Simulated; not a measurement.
# As4Be2, r2SCAN: a self-consistent calculation at fixed positions

Program: an electronic-structure code (development build), plane waves with its own PAW datasets. The cell is a known structure type with other elements put in, at an estimated volume. It was generated, and needn't be a real material.

## Input

Lengths are in Å, energies in eV and positions fractional. Keys for the starting density, mixing and convergence are left out.

```yaml
crystal:
  lattice:
    - [3.56407, 0.0, 0.0]
    - [0.0, 3.56407, 0.0]
    - [0.0, 0.0, 7.299698]
  atoms:
    - { symbol: As, position: [0.0, 0.5, 0.33] }
    - { symbol: As, position: [0.5, 0.0, 0.67] }
    - { symbol: As, position: [0.0, 0.0, 0.0] }
    - { symbol: As, position: [0.5, 0.5, 0.0] }
    - { symbol: Be, position: [0.0, 0.5, 0.735] }
    - { symbol: Be, position: [0.5, 0.0, 0.265] }
kpoints:
  mp_grid: { grid: [5, 5, 3], shift: [0.5, 0.5, 0.5] }
magnetization:
  spin_polarized: false
scf:
  occupations: { method: fermi_dirac }
  lower_state_search: "off"
hamiltonian:
  pseudopotentials: { kind: paw }
  xc: r2scan
basis:
  ecutwfc: 500
```

## Result

- Free energy: -19640.3879 eV per cell, -3273.3980 eV per atom (its zero depends on the PAW datasets)
- Energy extrapolated to zero smearing: -19640.3305 eV per cell
- Valence electrons: 64
- k-points at the start of the run: 12
- Spin: not polarised

Electrons near each atom are the smooth valence density's integral over a sphere (radii in Å: As 1.40, Be 1.31). The spheres may overlap, only waves up to 11 Å⁻¹ are summed, and the values aren't ionic charges.

| Atom | Electrons |
|---|---|
| As 1 | 13.94 |
| As 2 | 13.94 |
| As 3 | 14.33 |
| As 4 | 14.33 |
| Be 5 | 1.67 |
| Be 6 | 1.67 |

Long-wave Fourier components of the smooth valence density, as its integral over the cell times exp(-iG·r), in electrons:

| h k l | d, Å | Re | Im |
|---|---|---|---|
| 0 0 1 | 7.300 | 14.0 | 0.00 |
| 0 0 2 | 3.650 | 8.83 | 0.00 |
| 0 1 1 | 3.203 | 0.00 | 17.2 |
| 0 1 -1 | 3.203 | 0.00 | -17.2 |
| 1 0 1 | 3.203 | 0.00 | -17.2 |
| 1 0 -1 | 3.203 | 0.00 | 17.2 |
| 0 1 2 | 2.550 | 0.00 | -15.0 |
| 0 1 -2 | 2.550 | 0.00 | 15.0 |
| 1 0 2 | 2.550 | 0.00 | 15.0 |
| 1 0 -2 | 2.550 | 0.00 | -15.0 |
| 1 1 0 | 2.520 | -0.32 | 0.00 |
| 1 -1 0 | 2.520 | -0.32 | 0.00 |
| 0 0 3 | 2.433 | 34.4 | 0.00 |
| 1 1 1 | 2.382 | 24.9 | 0.00 |

This state isn't known to be the ground state.
